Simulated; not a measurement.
# YNaS2, PBE0: a self-consistent calculation at fixed positions

Program: an electronic-structure code (development build), plane waves with its own PAW datasets. The cell is strained, with displaced atoms. It was generated, and needn't be a real material.

## Input

Lengths are in Å, energies in eV and positions fractional. Keys for the starting density, mixing and convergence are left out.

```yaml
crystal:
  lattice:
    - [3.913125, -0.036016, 0.011928]
    - [-1.987753, 3.459575, 0.062677]
    - [-1.947014, 1.297731, 6.544099]
  atoms:
    - { symbol: "Y", position: [0.584377, 0.583596, 0.535259] }
    - { symbol: Na, position: [0.048005, 0.052044, 0.961994] }
    - { symbol: S, position: [0.197543, 0.723068, 0.727228] }
    - { symbol: S, position: [0.778552, 0.268548, 0.218046] }
kpoints:
  mp_grid: { grid: [3, 3, 2], shift: [0, 0, 0] }
magnetization:
  spin_polarized: false
scf:
  occupations: { method: fermi_dirac, width: 0.0947 }
hamiltonian:
  pseudopotentials: { kind: paw }
  xc: pbe0
basis:
  ecutwfc: 420
```

## Result

The hybrid ran on the mesh above. Its free energy and density were then corrected to a 5×5×3 mesh, by adding the change that a PBE run showed between the two meshes.

- Free energy: -7149.1947 eV per cell, -1787.2987 eV per atom (its zero depends on the PAW datasets)
- Valence electrons: 32
- k-points at the start of the run: 10
- Spin: not polarised

Electrons near each atom are the smooth valence density's integral over a sphere (radii in Å: Y 1.40, Na 1.40, S 1.32). The spheres may overlap, only waves up to 11 Å⁻¹ are summed, and the values aren't ionic charges.

| Atom | Electrons |
|---|---|
| Y 1 | 8.95 |
| Na 2 | 8.40 |
| S 3 | 5.65 |
| S 4 | 5.28 |

Long-wave Fourier components of the smooth valence density, as its integral over the cell times exp(-iG·r), in electrons:

| h k l | d, Å | Re | Im |
|---|---|---|---|
| 0 0 1 | 6.523 | -0.43 | 3.75 |
| 1 -1 -1 | 3.385 | 0.15 | -2.59 |
| 0 1 0 | 3.364 | 0.59 | 0.76 |
| 1 0 0 | 3.339 | 3.29 | 0.96 |
| 0 1 1 | 3.286 | 4.99 | -5.83 |
| 0 0 2 | 3.262 | 5.44 | -1.42 |
| 1 -1 0 | 3.221 | 6.45 | -0.16 |
| 1 0 -1 | 3.165 | 5.44 | -4.69 |
| 1 -1 -2 | 2.826 | 14.9 | -2.13 |
| 1 0 1 | 2.811 | 14.4 | -2.48 |
| 0 1 -1 | 2.762 | 14.5 | -5.45 |
| 0 1 2 | 2.637 | 4.16 | 4.78 |
| 1 -1 1 | 2.561 | 2.25 | 2.60 |
| 1 0 -2 | 2.524 | -0.84 | -3.61 |

This state isn't known to be the ground state.
